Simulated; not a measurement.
# ErFe2O4, PBE: a self-consistent calculation at fixed positions

Program: an electronic-structure code (development build), plane waves with its own PAW datasets. The cell is a known structure type with other elements put in, at an estimated volume. It was generated, and needn't be a real material.

## Input

Lengths are in Å, energies in eV and positions fractional. Keys for the starting density, mixing and convergence are left out.

```yaml
crystal:
  lattice:
    - [3.471245, 0.0, 0.0]
    - [-1.735622, 3.006189, 0.0]
    - [0.0, -2.004123, 8.501724]
  atoms:
    - { symbol: Er, position: [0.0, 0.0, 0.0] }
    - { symbol: Fe, position: [0.21518, 0.43036, 0.64554] }
    - { symbol: Fe, position: [0.78482, 0.56964, 0.35446] }
    - { symbol: O, position: [0.1281, 0.2562, 0.3843] }
    - { symbol: O, position: [0.8719, 0.7438, 0.6157] }
    - { symbol: O, position: [0.2926, 0.5852, 0.8778] }
    - { symbol: O, position: [0.7074, 0.4148, 0.1222] }
kpoints:
  mp_grid: { grid: [6, 6, 2], shift: [0.0, 0.0, 0.5] }
magnetization:
  spin_polarized: false
scf:
  occupations: { method: fermi_dirac }
  lower_state_search: "off"
hamiltonian:
  pseudopotentials: { kind: paw }
  xc: pbe
basis:
  ecutwfc: 420
```

## Result

- Free energy: -23317.3349 eV per cell, -3331.0478 eV per atom (its zero depends on the PAW datasets)
- Energy extrapolated to zero smearing: -23316.9306 eV per cell
- Valence electrons: 78
- k-points at the start of the run: 21
- Spin: not polarised

Electrons near each atom are the smooth valence density's integral over a sphere (radii in Å: Er 1.40, Fe 1.40, O 0.95). The spheres may overlap, only waves up to 11 Å⁻¹ are summed, and the values aren't ionic charges.

| Atom | Electrons |
|---|---|
| Er 1 | 20.21 |
| Fe 2 | 15.75 |
| Fe 3 | 15.75 |
| O 4 | 5.58 |
| O 5 | 5.58 |
| O 6 | 5.69 |
| O 7 | 5.69 |

Long-wave Fourier components of the smooth valence density, as its integral over the cell times exp(-iG·r), in electrons:

| h k l | d, Å | Re | Im |
|---|---|---|---|
| 0 0 1 | 8.502 | 1.78 | 0.00 |
| 0 0 2 | 4.251 | 12.2 | 0.00 |
| 1 0 0 | 2.986 | 23.1 | 0.00 |
| 1 -1 0 | 2.986 | 23.1 | 0.00 |
| 0 1 -1 | 2.986 | 23.1 | 0.00 |
| 1 0 -1 | 2.926 | -14.0 | 0.00 |
| 1 -1 1 | 2.926 | -14.0 | 0.00 |
| 0 1 0 | 2.926 | -14.0 | 0.00 |
| 0 0 3 | 2.834 | 33.3 | 0.00 |
| 1 0 1 | 2.719 | 23.1 | 0.00 |
| 1 -1 -1 | 2.719 | 23.1 | 0.00 |
| 0 1 -2 | 2.719 | 23.1 | 0.00 |
| 1 0 -2 | 2.590 | 18.6 | 0.00 |
| 1 -1 2 | 2.590 | 18.6 | 0.00 |

This state isn't known to be the ground state.
